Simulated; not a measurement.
# Si2Tb, a composed functional: a self-consistent calculation at fixed positions

Program: an electronic-structure code (development build), plane waves with its own PAW datasets. The cell is a crystal's, with a point defect. It was generated, and needn't be a real material.

## Input

Lengths are in Å, energies in eV and positions fractional. Keys for the starting density, mixing and convergence are left out.

```yaml
crystal:
  lattice:
    - [-4.005824, -0.025124, 0.028872]
    - [-0.029494, -4.595038, -0.002381]
    - [-0.025109, 2.300319, 5.413289]
  atoms:
    - { symbol: Si, position: [0.724707, 0.090272, 0.134945] }
    - { symbol: Si, position: [0.193038, 0.927191, 0.874679] }
    - { symbol: Tb, position: [0.725493, 0.325922, 0.740311] }
kpoints:
  mp_grid: { grid: [5, 4, 4], shift: [0.0, 0.5, 0.5] }
magnetization:
  spin_polarized: false
scf:
  occupations: { method: fermi_dirac, width: 0.0429 }
  lower_state_search: standard
hamiltonian:
  pseudopotentials: { kind: paw }
  xc: { exchange: r2scan, correlation: pbe }
basis:
  ecutwfc: 500
```

## Result

- Free energy: -11227.9207 eV per cell, -3742.6402 eV per atom (its zero depends on the PAW datasets)
- Energy extrapolated to zero smearing: -11227.9042 eV per cell
- Valence electrons: 27
- k-points at the start of the run: 40
- Spin: not polarised

Electrons near each atom are the smooth valence density's integral over a sphere (radii in Å: Si 1.40, Tb 1.40). The spheres may overlap, only waves up to 11 Å⁻¹ are summed, and the values aren't ionic charges.

| Atom | Electrons |
|---|---|
| Si 1 | 3.18 |
| Si 2 | 3.28 |
| Tb 3 | 16.64 |

Long-wave Fourier components of the smooth valence density, as its integral over the cell times exp(-iG·r), in electrons:

| h k l | d, Å | Re | Im |
|---|---|---|---|
| 0 0 1 | 5.412 | 2.83 | 15.5 |
| 0 1 -1 | 4.231 | -8.18 | 7.05 |
| 0 1 0 | 4.228 | -2.81 | -12.8 |
| 1 0 0 | 4.005 | -1.69 | 13.6 |
| 1 0 1 | 3.242 | -9.80 | -2.04 |
| 1 0 -1 | 3.197 | 10.4 | 0.65 |
| 1 1 0 | 2.933 | 12.0 | -3.30 |
| 1 1 -1 | 2.917 | -4.71 | -10.5 |
| 1 -1 1 | 2.900 | 7.96 | -8.37 |
| 1 -1 0 | 2.883 | -9.86 | -6.82 |
| 0 1 -2 | 2.839 | 6.93 | 9.07 |
| 0 1 1 | 2.836 | 10.7 | -4.50 |
| 0 0 2 | 2.706 | -10.8 | -0.97 |
| 1 1 1 | 2.336 | 3.01 | 9.13 |

This state isn't known to be the ground state.
